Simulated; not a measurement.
# Hg2I4, r2SCAN with spin-orbit coupling: a self-consistent calculation at fixed positions

Program: an electronic-structure code (development build), plane waves with its own PAW datasets. The cell matches entry 9014655 of the Crystallography Open Database, at 0.973 times its volume per atom.

## Input

Lengths are in Å, energies in eV and positions fractional. Keys for the starting density, mixing and convergence are left out.

```yaml
crystal:
  lattice:
    - [4.330699, 0.0, 0.0]
    - [0.0, 4.330699, 0.0]
    - [0.0, 0.0, 12.32515]
  atoms:
    - { symbol: Hg, position: [0.25, 0.75, 0.25] }
    - { symbol: Hg, position: [0.75, 0.25, 0.75] }
    - { symbol: I, position: [0.25, 0.25, 0.3898] }
    - { symbol: I, position: [0.25, 0.25, 0.8898] }
    - { symbol: I, position: [0.75, 0.75, 0.6102] }
    - { symbol: I, position: [0.75, 0.75, 0.1102] }
kpoints:
  mp_grid: { grid: [4, 4, 2], shift: [0.0, 0.0, 0.5] }
magnetization:
  noncollinear: true
  spin_orbit: true
scf:
  occupations: { method: fermi_dirac }
hamiltonian:
  pseudopotentials: { kind: paw_fr }
  xc: r2scan
basis:
  ecutwfc: 500
```

## Result

- Free energy: -57671.9753 eV per cell, -9611.9959 eV per atom (its zero depends on the PAW datasets)
- Energy extrapolated to zero smearing: -57671.9753 eV per cell
- Valence electrons: 108
- k-points at the start of the run: 6
- Spin: spinor wavefunctions, with every site's spin moment under 0.01 μB

Electrons near each atom are the smooth valence density's integral over a sphere (radii in Å: Hg 1.40, I 1.40). The spheres may overlap, only waves up to 11 Å⁻¹ are summed, and the values aren't ionic charges.

| Atom | Electrons |
|---|---|
| Hg 1 | 18.59 |
| Hg 2 | 18.59 |
| I 3 | 15.10 |
| I 4 | 15.10 |
| I 5 | 15.10 |
| I 6 | 15.10 |

Long-wave Fourier components of the smooth valence density, as its integral over the cell times exp(-iG·r), in electrons:

| h k l | d, Å | Re | Im |
|---|---|---|---|
| 0 0 2 | 6.163 | -24.3 | 0.00 |
| 0 1 1 | 4.086 | 30.3 | 0.00 |
| 0 1 -1 | 4.086 | -30.3 | 0.00 |
| 1 0 1 | 4.086 | -30.3 | 0.00 |
| 1 0 -1 | 4.086 | 30.3 | 0.00 |
| 0 1 2 | 3.543 | 45.1 | 0.00 |
| 0 1 -2 | 3.543 | -45.1 | 0.00 |
| 1 0 2 | 3.543 | 45.1 | 0.00 |
| 1 0 -2 | 3.543 | -45.1 | 0.00 |
| 0 0 4 | 3.081 | -13.1 | 0.00 |
| 1 1 0 | 3.062 | -15.6 | 0.00 |
| 1 -1 0 | 3.062 | 15.6 | 0.00 |
| 0 1 3 | 2.981 | -25.0 | 0.00 |
| 0 1 -3 | 2.981 | 25.0 | 0.00 |

This state isn't known to be the ground state.
